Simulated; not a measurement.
# Si2C3, a composed functional: a self-consistent calculation at fixed positions

Program: an electronic-structure code (development build), plane waves with its own PAW datasets. The cell is a known structure type with other elements put in, at an estimated volume. It was generated, and needn't be a real material.

## Input

Lengths are in Å, energies in eV and positions fractional. Keys for the starting density, mixing and convergence are left out.

```yaml
crystal:
  lattice:
    - [2.358524, 2.294569, 0.0]
    - [2.358524, -2.294569, 0.0]
    - [-1.198126, 0.0, -4.719274]
  atoms:
    - { symbol: Si, position: [0.8087, 0.8087, 0.2011] }
    - { symbol: Si, position: [0.1913, 0.1913, 0.7989] }
    - { symbol: C, position: [0.2989, 0.2989, 0.2615] }
    - { symbol: C, position: [0.7011, 0.7011, 0.7385] }
    - { symbol: C, position: [0.5, 0.5, 0.5] }
kpoints:
  mp_grid: { grid: [4, 4, 2], shift: [0, 0, 0] }
magnetization:
  spin_polarized: false
scf:
  occupations: { method: fermi_dirac }
hamiltonian:
  pseudopotentials: { kind: paw }
  xc:
    exchange: pbe
    correlation: pbe
    exx: { coeff: 0.264, omega: 0.3 }
basis:
  ecutwfc: 420
```

## Result

The hybrid ran on the mesh above. Its free energy and density were then corrected to a 6×6×4 mesh, by adding the change that a PBE run showed between the two meshes.

- Free energy: -2017.6623 eV per cell, -403.5325 eV per atom (its zero depends on the PAW datasets)
- Valence electrons: 20
- k-points at the start of the run: 14
- Spin: not polarised

Electrons near each atom are the smooth valence density's integral over a sphere (radii in Å: Si 1.40, C 1.06). The spheres may overlap, only waves up to 11 Å⁻¹ are summed, and the values aren't ionic charges.

| Atom | Electrons |
|---|---|
| Si 1 | 3.32 |
| Si 2 | 3.32 |
| C 3 | 4.26 |
| C 4 | 4.26 |
| C 5 | 4.81 |

Long-wave Fourier components of the smooth valence density, as its integral over the cell times exp(-iG·r), in electrons:

| h k l | d, Å | Re | Im |
|---|---|---|---|
| 0 0 1 | 4.719 | -2.24 | 0.00 |
| 0 1 0 | 3.239 | -3.09 | 0.00 |
| 1 0 0 | 3.239 | -3.09 | 0.00 |
| 0 1 -1 | 2.918 | 5.17 | 0.00 |
| 1 0 -1 | 2.918 | 5.17 | 0.00 |
| 0 1 1 | 2.477 | -0.72 | 0.00 |
| 1 0 1 | 2.477 | -0.72 | 0.00 |
| 0 0 2 | 2.360 | -2.29 | 0.00 |
| 1 -1 0 | 2.295 | 5.44 | 0.00 |
| 1 1 -1 | 2.290 | -3.74 | 0.00 |
| 1 1 0 | 2.286 | -1.48 | 0.00 |
| 0 1 -2 | 2.088 | -1.12 | 0.00 |
| 1 0 -2 | 2.088 | -1.12 | 0.00 |
| 1 -1 1 | 2.064 | -1.50 | 0.00 |

This state isn't known to be the ground state.
